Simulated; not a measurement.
# PrNi2Te, PBE: a self-consistent calculation at fixed positions

Program: an electronic-structure code (development build), plane waves with its own PAW datasets. The cell is a known structure type with other elements put in, then strained and with its atoms displaced. It was generated, and needn't be a real material.

## Input

Lengths are in Å, energies in eV and positions fractional. Keys for the starting density, mixing and convergence are left out.

```yaml
crystal:
  lattice:
    - [-0.13805, 3.385706, 3.358372]
    - [3.439262, -0.097567, 3.317889]
    - [3.281373, 3.187334, 0.060322]
  atoms:
    - { symbol: Pr, position: [0.465427, 0.490731, 0.533264] }
    - { symbol: Ni, position: [0.270534, 0.248956, 0.250492] }
    - { symbol: Ni, position: [0.739556, 0.761937, 0.738929] }
    - { symbol: Te, position: [0.022015, 0.01583, 0.989273] }
kpoints:
  mp_grid: { grid: [5, 5, 5], shift: [0.0, 0.5, 0.5] }
magnetization:
  spin_polarized: false
scf:
  occupations: { method: fermi_dirac }
  lower_state_search: "off"
hamiltonian:
  pseudopotentials: { kind: paw }
  xc: pbe
basis:
  ecutwfc: 420
```

## Result

- Free energy: -25594.8530 eV per cell, -6398.7133 eV per atom (its zero depends on the PAW datasets)
- Energy extrapolated to zero smearing: -25594.6957 eV per cell
- Valence electrons: 65
- k-points at the start of the run: 63
- Spin: not polarised

Electrons near each atom are the smooth valence density's integral over a sphere (radii in Å: Pr 1.40, Ni 1.38, Te 1.40). The spheres may overlap, only waves up to 11 Å⁻¹ are summed, and the values aren't ionic charges.

| Atom | Electrons |
|---|---|
| Pr 1 | 10.59 |
| Ni 2 | 17.54 |
| Ni 3 | 17.48 |
| Te 4 | 14.10 |

Long-wave Fourier components of the smooth valence density, as its integral over the cell times exp(-iG·r), in electrons:

| h k l | d, Å | Re | Im |
|---|---|---|---|
| 1 0 0 | 4.017 | 0.75 | -3.22 |
| 0 1 0 | 3.951 | 4.86 | -1.64 |
| 1 1 1 | 3.808 | 6.35 | -2.50 |
| 0 0 1 | 3.715 | 2.79 | 2.24 |
| 0 1 1 | 3.419 | -12.0 | -1.32 |
| 1 0 1 | 3.325 | -11.8 | -0.71 |
| 1 1 0 | 3.307 | -12.5 | 1.27 |
| 1 -1 0 | 2.495 | 36.3 | 0.41 |
| 1 2 1 | 2.386 | 34.7 | -3.11 |
| 2 1 1 | 2.381 | 34.0 | -2.72 |
| 1 0 -1 | 2.368 | 34.3 | -1.54 |
| 0 1 -1 | 2.309 | 33.6 | -1.85 |
| 1 1 2 | 2.286 | 33.4 | -1.18 |
| 1 -1 -1 | 2.103 | 6.02 | -1.76 |

This state isn't known to be the ground state.
